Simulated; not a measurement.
# Hf2AlB2, PBE: a self-consistent calculation at fixed positions

Program: an electronic-structure code (development build), plane waves with its own PAW datasets. The cell is a known structure type with other elements put in, then strained and with its atoms displaced. It was generated, and needn't be a real material.

## Input

Lengths are in Å, energies in eV and positions fractional. Keys for the starting density, mixing and convergence are left out.

```yaml
crystal:
  lattice:
    - [3.137598, 0.006164, -0.012207]
    - [1.557142, -5.906937, -0.017883]
    - [0.012103, -0.006175, -3.112462]
  atoms:
    - { symbol: Hf, position: [0.168943, 0.689967, 0.997048] }
    - { symbol: Hf, position: [0.878784, 0.278338, 0.973143] }
    - { symbol: Al, position: [0.543549, 0.983608, 0.527453] }
    - { symbol: B, position: [0.257869, 0.42324, 0.518527] }
    - { symbol: B, position: [0.720718, 0.576236, 0.485763] }
kpoints:
  mp_grid: { grid: [6, 3, 6], shift: [0.0, 0.5, 0.5] }
magnetization:
  spin_polarized: false
scf:
  occupations: { method: cold, width: 0.1238 }
  lower_state_search: "off"
hamiltonian:
  pseudopotentials: { kind: paw }
  xc: pbe
basis:
  ecutwfc: 420
```

## Result

- Free energy: -32293.5426 eV per cell, -6458.7085 eV per atom (its zero depends on the PAW datasets)
- Energy extrapolated to zero smearing: -32293.5423 eV per cell
- Valence electrons: 61
- k-points at the start of the run: 54
- Spin: not polarised

Electrons near each atom are the smooth valence density's integral over a sphere (radii in Å: Hf 1.40, Al 1.40, B 1.15). The spheres may overlap, only waves up to 11 Å⁻¹ are summed, and the values aren't ionic charges.

| Atom | Electrons |
|---|---|
| Hf 1 | 24.83 |
| Hf 2 | 24.67 |
| Al 3 | 2.50 |
| B 4 | 3.58 |
| B 5 | 3.54 |

Long-wave Fourier components of the smooth valence density, as its integral over the cell times exp(-iG·r), in electrons:

| h k l | d, Å | Re | Im |
|---|---|---|---|
| 0 1 0 | 5.910 | -15.1 | -1.05 |
| 0 0 1 | 3.112 | 31.9 | 3.53 |
| 1 0 0 | 3.035 | 20.5 | -3.11 |
| 1 1 0 | 3.030 | 19.2 | -1.01 |
| 0 2 0 | 2.955 | -26.7 | -5.73 |
| 0 1 1 | 2.758 | -4.54 | -1.26 |
| 0 1 -1 | 2.749 | -9.67 | -0.12 |
| 1 -1 0 | 2.459 | -26.0 | 7.06 |
| 1 2 0 | 2.450 | -26.5 | -1.25 |
| 1 1 1 | 2.180 | 17.6 | 0.79 |
| 1 0 1 | 2.180 | 14.9 | -0.78 |
| 1 0 -1 | 2.166 | 17.1 | -4.25 |
| 1 1 -1 | 2.162 | 14.5 | -1.92 |
| 0 2 1 | 2.147 | -23.1 | -6.68 |

This state isn't known to be the ground state.
